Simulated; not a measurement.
# Cu2BaTe6Y2, r2SCAN: a self-consistent calculation at fixed positions

Program: an electronic-structure code (development build), plane waves with its own PAW datasets. The cell is a crystal's, with a point defect. It was generated, and needn't be a real material.

## Input

Lengths are in Å, energies in eV and positions fractional. Keys for the starting density, mixing and convergence are left out.

```yaml
crystal:
  lattice:
    - [4.454183, 0.058134, 0.103114]
    - [2.129964, -7.527271, 0.096114]
    - [-0.264451, 0.068396, -11.867319]
  atoms:
    - { symbol: Cu, position: [0.474236, 0.044841, 0.755296] }
    - { symbol: Cu, position: [0.492952, 0.936706, 0.249987] }
    - { symbol: Ba, position: [0.742172, 0.495451, 0.760306] }
    - { symbol: Te, position: [0.407281, 0.254598, 0.944433] }
    - { symbol: Te, position: [0.670427, 0.729359, 0.438414] }
    - { symbol: Te, position: [0.617436, 0.731699, 0.057328] }
    - { symbol: Te, position: [0.377067, 0.268112, 0.554485] }
    - { symbol: "Y", position: [0.021766, 0.006522, 8.1e-05] }
    - { symbol: "Y", position: [0.961333, 0.008919, 0.505054] }
    - { symbol: Te, position: [0.070183, 0.856947, 0.744774] }
    - { symbol: Te, position: [0.964309, 0.146015, 0.259617] }
kpoints:
  mp_grid: { grid: [4, 3, 2], shift: [0.0, 0.5, 0.0] }
magnetization:
  spin_polarized: false
scf:
  occupations: { method: fermi_dirac, width: 0.1149 }
  lower_state_search: "off"
hamiltonian:
  pseudopotentials: { kind: paw }
  xc: r2scan
basis:
  ecutwfc: 500
```

## Result

- Free energy: -68926.7327 eV per cell, -6266.0666 eV per atom (its zero depends on the PAW datasets)
- Energy extrapolated to zero smearing: -68926.5779 eV per cell
- Valence electrons: 166
- k-points at the start of the run: 14
- Spin: not polarised

Electrons near each atom are the smooth valence density's integral over a sphere (radii in Å: Cu 1.40, Ba 1.40, Te 1.40, Y 1.40). The spheres may overlap, only waves up to 11 Å⁻¹ are summed, and the values aren't ionic charges.

| Atom | Electrons |
|---|---|
| Cu 1 | 18.34 |
| Cu 2 | 18.29 |
| Ba 3 | 7.30 |
| Te 4 | 14.22 |
| Te 5 | 14.09 |
| Te 6 | 14.11 |
| Te 7 | 14.17 |
| Y 8 | 8.73 |
| Y 9 | 8.79 |
| Te 10 | 14.25 |
| Te 11 | 14.11 |

Long-wave Fourier components of the smooth valence density, as its integral over the cell times exp(-iG·r), in electrons:

| h k l | d, Å | Re | Im |
|---|---|---|---|
| 0 0 1 | 11.857 | -0.12 | 8.53 |
| 0 1 0 | 7.554 | 56.9 | 0.60 |
| 0 1 -1 | 6.407 | -9.08 | 5.91 |
| 0 1 1 | 6.335 | 10.2 | -5.07 |
| 0 0 2 | 5.929 | -10.9 | 2.95 |
| 0 1 -2 | 4.692 | -31.4 | -4.03 |
| 0 1 2 | 4.636 | -27.7 | -2.58 |
| 1 0 0 | 4.299 | -29.9 | 3.93 |
| 1 1 0 | 4.238 | -27.2 | -9.68 |
| 1 0 -1 | 4.095 | -21.6 | -1.15 |
| 1 1 -1 | 4.052 | 30.8 | -6.50 |
| 1 0 1 | 3.990 | 10.1 | -4.54 |
| 0 0 3 | 3.952 | 1.27 | -5.20 |
| 1 1 1 | 3.933 | -26.6 | -2.29 |

This state isn't known to be the ground state.
